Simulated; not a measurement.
# C6Ti2In6, LDA: a self-consistent calculation at fixed positions

Program: an electronic-structure code (development build), plane waves with its own PAW datasets. The cell is a known structure type with other elements put in, at an estimated volume. It was generated, and needn't be a real material.

## Input

Lengths are in Å, energies in eV and positions fractional. Keys for the starting density, mixing and convergence are left out.

```yaml
crystal:
  lattice:
    - [3.727685, 0.0, 0.0]
    - [-1.863842, 3.228275, 0.0]
    - [0.0, 0.0, 18.639536]
  atoms:
    - { symbol: C, position: [0.3333, 0.6667, 0.25] }
    - { symbol: C, position: [0.6666, 0.3333, 0.75] }
    - { symbol: C, position: [0.3333, 0.6667, 0.5876] }
    - { symbol: C, position: [0.6666, 0.3333, 0.0876] }
    - { symbol: C, position: [0.3333, 0.6667, 0.9124] }
    - { symbol: C, position: [0.6667, 0.3334, 0.4124] }
    - { symbol: Ti, position: [0.0, 0.0, 0.0] }
    - { symbol: Ti, position: [0.0, 0.0, 0.5] }
    - { symbol: In, position: [0.3333, 0.6667, 0.1293] }
    - { symbol: In, position: [0.6666, 0.3333, 0.6293] }
    - { symbol: In, position: [0.3333, 0.6667, 0.3707] }
    - { symbol: In, position: [0.6667, 0.3334, 0.8707] }
    - { symbol: In, position: [0.3333, 0.6667, 0.75] }
    - { symbol: In, position: [0.6666, 0.3333, 0.25] }
kpoints:
  mp_grid: { grid: [6, 6, 1], shift: [0.0, 0.0, 0.0] }
magnetization:
  spin_polarized: false
scf:
  occupations: { method: fermi_dirac }
  lower_state_search: "off"
hamiltonian:
  pseudopotentials: { kind: paw }
  xc: lda
basis:
  ecutwfc: 420
```

## Result

- Free energy: -39087.5828 eV per cell, -2791.9702 eV per atom (its zero depends on the PAW datasets)
- Energy extrapolated to zero smearing: -39087.4708 eV per cell
- Valence electrons: 126
- k-points at the start of the run: 20
- Spin: not polarised

Electrons near each atom are the smooth valence density's integral over a sphere (radii in Å: C 1.06, Ti 1.40, In 1.40). The spheres may overlap, only waves up to 11 Å⁻¹ are summed, and the values aren't ionic charges.

| Atom | Electrons |
|---|---|
| C 1 | 3.83 |
| C 2 | 3.83 |
| C 3 | 3.51 |
| C 4 | 3.51 |
| C 5 | 3.51 |
| C 6 | 3.51 |
| Ti 7 | 10.42 |
| Ti 8 | 10.42 |
| In 9 | 11.71 |
| In 10 | 11.71 |
| In 11 | 11.71 |
| In 12 | 11.71 |
| In 13 | 11.84 |
| In 14 | 11.84 |

Long-wave Fourier components of the smooth valence density, as its integral over the cell times exp(-iG·r), in electrons:

| h k l | d, Å | Re | Im |
|---|---|---|---|
| 0 0 2 | 9.320 | -5.08 | 0.00 |
| 0 0 4 | 4.660 | -2.18 | 0.00 |
| 0 1 0 | 3.228 | -16.7 | 0.00 |
| 1 0 0 | 3.228 | -16.7 | -0.01 |
| 1 -1 0 | 3.228 | -16.7 | -0.01 |
| 0 1 1 | 3.181 | 6.09 | 0.00 |
| 0 1 -1 | 3.181 | -6.09 | 0.00 |
| 1 0 1 | 3.181 | -6.09 | 0.00 |
| 1 0 -1 | 3.181 | 6.09 | 0.00 |
| 1 -1 1 | 3.181 | 6.09 | 0.00 |
| 1 -1 -1 | 3.181 | -6.09 | 0.00 |
| 0 0 6 | 3.107 | -10.6 | 0.00 |
| 0 1 2 | 3.050 | 23.4 | -0.01 |
| 0 1 -2 | 3.050 | 23.4 | 0.01 |

This state isn't known to be the ground state.
